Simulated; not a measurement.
# Fe12Dy, r2SCAN: a self-consistent calculation at fixed positions

Program: an electronic-structure code (development build), plane waves with its own PAW datasets. The cell is a known structure type with other elements put in, then strained and with its atoms displaced. It was generated, and needn't be a real material.

## Input

Lengths are in Å, energies in eV and positions fractional. Keys for the starting density, mixing and convergence are left out.

```yaml
crystal:
  lattice:
    - [0.049073, -0.043225, 4.608803]
    - [4.177062, -4.127382, 2.387547]
    - [4.145253, 4.144646, -2.299134]
  atoms:
    - { symbol: Fe, position: [0.992465, 0.367118, 0.384236] }
    - { symbol: Fe, position: [0.361953, 0.636641, 0.371532] }
    - { symbol: Fe, position: [0.00083, 0.647691, 0.638892] }
    - { symbol: Fe, position: [0.669272, 0.326523, 0.645251] }
    - { symbol: Fe, position: [0.483951, 0.982854, 0.502391] }
    - { symbol: Fe, position: [0.449757, 0.546674, 0.995908] }
    - { symbol: Fe, position: [0.987131, 0.014253, 0.479753] }
    - { symbol: Fe, position: [0.009629, 0.508269, 0.989941] }
    - { symbol: Fe, position: [0.510038, 0.748244, 0.764304] }
    - { symbol: Fe, position: [0.301887, 0.227183, 0.781253] }
    - { symbol: Fe, position: [0.473574, 0.215722, 0.210122] }
    - { symbol: Fe, position: [0.738964, 0.772531, 0.229834] }
    - { symbol: Dy, position: [0.995886, 0.994231, 0.008971] }
kpoints:
  mp_grid: { grid: [5, 3, 3], shift: [0.0, 0.0, 0.5] }
magnetization:
  spin_polarized: false
scf:
  occupations: { method: fermi_dirac, width: 0.0936 }
  lower_state_search: standard
hamiltonian:
  pseudopotentials: { kind: paw }
  xc: r2scan
basis:
  ecutwfc: 500
```

## Result

- Free energy: -64433.4263 eV per cell, -4956.4174 eV per atom (its zero depends on the PAW datasets)
- Energy extrapolated to zero smearing: -64432.9686 eV per cell
- Valence electrons: 212
- k-points at the start of the run: 23
- Spin: not polarised

Electrons near each atom are the smooth valence density's integral over a sphere (radii in Å: Fe 1.40, Dy 1.40). The spheres may overlap, only waves up to 11 Å⁻¹ are summed, and the values aren't ionic charges.

| Atom | Electrons |
|---|---|
| Fe 1 | 15.96 |
| Fe 2 | 16.02 |
| Fe 3 | 16.15 |
| Fe 4 | 15.94 |
| Fe 5 | 16.43 |
| Fe 6 | 16.43 |
| Fe 7 | 16.42 |
| Fe 8 | 16.46 |
| Fe 9 | 16.30 |
| Fe 10 | 16.11 |
| Fe 11 | 16.03 |
| Fe 12 | 16.16 |
| Dy 13 | 17.98 |

Long-wave Fourier components of the smooth valence density, as its integral over the cell times exp(-iG·r), in electrons:

| h k l | d, Å | Re | Im |
|---|---|---|---|
| 0 0 1 | 5.864 | -12.1 | 1.39 |
| 0 1 0 | 5.838 | -9.75 | 5.15 |
| 0 1 1 | 4.160 | -12.4 | -2.50 |
| 0 1 -1 | 4.114 | -15.9 | 7.84 |
| 1 1 0 | 4.068 | -6.10 | 3.18 |
| 1 1 -1 | 4.053 | -4.81 | 6.87 |
| 1 0 -1 | 3.995 | -4.84 | -2.47 |
| 1 0 0 | 3.988 | -4.12 | -3.41 |
| 0 0 2 | 2.932 | 10.6 | 1.67 |
| 1 2 0 | 2.927 | 14.5 | 2.60 |
| 0 2 0 | 2.919 | -0.57 | -12.6 |
| 1 2 -1 | 2.914 | 12.2 | 5.06 |
| 1 1 1 | 2.909 | 9.74 | 8.70 |
| 1 1 -2 | 2.893 | 10.5 | -4.88 |

This state isn't known to be the ground state.
